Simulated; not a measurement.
# S4CdAl2, r2SCANh: a self-consistent calculation at fixed positions

Program: an electronic-structure code (development build), plane waves with its own PAW datasets. The cell is strained, with displaced atoms. It was generated, and needn't be a real material.

## Input

Lengths are in Å, energies in eV and positions fractional. Keys for the starting density, mixing and convergence are left out.

```yaml
crystal:
  lattice:
    - [-0.017678, 5.714663, -0.026265]
    - [5.542127, -0.017678, -0.060978]
    - [2.818774, 2.872851, -5.470965]
  atoms:
    - { symbol: S, position: [0.383175, 0.394458, 0.727002] }
    - { symbol: S, position: [0.632667, 0.120666, 0.26548] }
    - { symbol: S, position: [0.892341, 0.883395, 0.738777] }
    - { symbol: S, position: [0.126762, 0.615, 0.249434] }
    - { symbol: Cd, position: [0.508607, 0.515323, 0.989357] }
    - { symbol: Al, position: [0.760481, 0.266924, 0.4871] }
    - { symbol: Al, position: [0.014021, 0.992662, 0.003556] }
kpoints:
  mp_grid: { grid: [2, 2, 2], shift: [0, 0, 0] }
magnetization:
  spin_polarized: false
scf:
  occupations: { method: fermi_dirac }
hamiltonian:
  pseudopotentials: { kind: paw }
  xc: r2scanh
basis:
  ecutwfc: 500
```

## Result

The hybrid ran on the mesh above. Its free energy and density were then corrected to a 4×4×4 mesh, by adding the change that an r2SCAN run showed between the two meshes.

- Free energy: -12978.7354 eV per cell, -1854.1051 eV per atom (its zero depends on the PAW datasets)
- Valence electrons: 50
- k-points at the start of the run: 8
- Spin: not polarised

Electrons near each atom are the smooth valence density's integral over a sphere (radii in Å: S 1.32, Cd 1.40, Al 1.40). The spheres may overlap, only waves up to 11 Å⁻¹ are summed, and the values aren't ionic charges.

| Atom | Electrons |
|---|---|
| S 1 | 5.34 |
| S 2 | 5.36 |
| S 3 | 5.37 |
| S 4 | 5.47 |
| Cd 5 | 18.89 |
| Al 6 | 2.12 |
| Al 7 | 1.90 |

Long-wave Fourier components of the smooth valence density, as its integral over the cell times exp(-iG·r), in electrons:

| h k l | d, Å | Re | Im |
|---|---|---|---|
| 0 0 1 | 5.426 | 15.8 | 0.97 |
| 1 0 1 | 5.075 | -14.7 | -1.86 |
| 1 0 0 | 5.037 | -15.1 | 2.16 |
| 0 1 1 | 4.979 | -15.9 | 2.39 |
| 0 1 0 | 4.893 | -15.8 | 0.41 |
| 1 -1 0 | 3.991 | 15.5 | 1.11 |
| 1 1 1 | 3.965 | 15.4 | -1.06 |
| 1 1 2 | 3.235 | 15.0 | -12.2 |
| 1 -1 -1 | 3.229 | 14.4 | -12.4 |
| 1 -1 1 | 3.201 | 15.0 | 13.3 |
| 1 1 0 | 3.169 | 15.6 | 9.40 |
| 1 0 2 | 3.069 | -14.3 | -0.93 |
| 0 1 2 | 3.059 | -12.9 | -0.21 |
| 1 0 -1 | 3.044 | -13.0 | 1.29 |

This state isn't known to be the ground state.
